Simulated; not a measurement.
# Sr2MoFeO6F4P2N2, PBE: a self-consistent calculation at fixed positions

Program: an electronic-structure code (development build), plane waves with its own PAW datasets. The cell is a stack of two films. It was generated, and needn't be a real material.

## Input

Lengths are in Å, energies in eV and positions fractional. Keys for the starting density, mixing and convergence are left out.

```yaml
crystal:
  lattice:
    - [5.570017, 0.006379, -0.00893]
    - [0.00623, 5.364544, -0.024329]
    - [-0.015181, -0.04235, 9.442811]
  atoms:
    - { symbol: Sr, position: [0.823132, 0.360846, 0.125017] }
    - { symbol: Sr, position: [0.345107, 0.857292, 0.120922] }
    - { symbol: Mo, position: [0.834044, 0.845802, 0.370993] }
    - { symbol: Fe, position: [0.313898, 0.346657, 0.367808] }
    - { symbol: O, position: [0.337525, 0.337297, 0.145983] }
    - { symbol: O, position: [0.826026, 0.875294, 0.113635] }
    - { symbol: O, position: [0.567759, 0.590829, 0.375386] }
    - { symbol: O, position: [0.562439, 0.110216, 0.361795] }
    - { symbol: O, position: [0.078184, 0.101774, 0.37536] }
    - { symbol: O, position: [0.074069, 0.598144, 0.37296] }
    - { symbol: F, position: [0.787527, 0.853901, 0.565339] }
    - { symbol: F, position: [0.224235, 0.326205, 0.599694] }
    - { symbol: F, position: [0.889359, 0.874214, 0.87841] }
    - { symbol: F, position: [0.589133, 0.335375, 0.720213] }
    - { symbol: P, position: [0.158315, 0.916619, 0.855305] }
    - { symbol: P, position: [0.309048, 0.407927, 0.748396] }
    - { symbol: "N", position: [0.271506, 0.706553, 0.760766] }
    - { symbol: "N", position: [0.193814, 0.224081, 0.837651] }
kpoints:
  mp_grid: { grid: [3, 4, 2], shift: [0.5, 0.0, 0.0] }
magnetization:
  spin_polarized: false
scf:
  occupations: { method: fermi_dirac }
  lower_state_search: "off"
hamiltonian:
  pseudopotentials: { kind: paw }
  xc: pbe
basis:
  ecutwfc: 420
```

## Result

- Free energy: -25444.1695 eV per cell, -1413.5650 eV per atom (its zero depends on the PAW datasets)
- Energy extrapolated to zero smearing: -25444.0105 eV per cell
- Valence electrons: 134
- k-points at the start of the run: 14
- Spin: not polarised

Electrons near each atom are the smooth valence density's integral over a sphere (radii in Å: Sr 1.40, Mo 1.40, Fe 1.40, O 0.95, F 0.96, P 1.39, N 1.02). The spheres may overlap, only waves up to 11 Å⁻¹ are summed, and the values aren't ionic charges.

| Atom | Electrons |
|---|---|
| Sr 1 | 7.96 |
| Sr 2 | 8.06 |
| Mo 3 | 13.16 |
| Fe 4 | 16.41 |
| O 5 | 5.51 |
| O 6 | 5.53 |
| O 7 | 5.59 |
| O 8 | 5.59 |
| O 9 | 5.65 |
| O 10 | 5.67 |
| F 11 | 6.72 |
| F 12 | 6.87 |
| F 13 | 6.84 |
| F 14 | 6.76 |
| P 15 | 7.64 |
| P 16 | 9.13 |
| N 17 | 5.33 |
| N 18 | 5.46 |

Long-wave Fourier components of the smooth valence density, as its integral over the cell times exp(-iG·r), in electrons:

| h k l | d, Å | Re | Im |
|---|---|---|---|
| 0 0 1 | 9.443 | -17.2 | -23.7 |
| 1 0 0 | 5.570 | 2.16 | -10.6 |
| 0 1 0 | 5.364 | 0.83 | -5.34 |
| 1 0 -1 | 4.804 | -1.03 | -0.74 |
| 1 0 1 | 4.791 | 8.21 | 3.17 |
| 0 0 2 | 4.721 | -12.3 | 21.5 |
| 0 1 -1 | 4.682 | 7.97 | 5.07 |
| 0 1 1 | 4.646 | 7.07 | 5.46 |
| 1 1 0 | 3.868 | -11.8 | 32.4 |
| 1 -1 0 | 3.859 | 38.4 | 2.96 |
| 1 0 -2 | 3.607 | 1.32 | 1.99 |
| 1 0 2 | 3.596 | 15.2 | 16.0 |
| 1 1 -1 | 3.591 | 10.4 | -27.1 |
| 1 -1 1 | 3.578 | -15.4 | -11.2 |

This state isn't known to be the ground state.
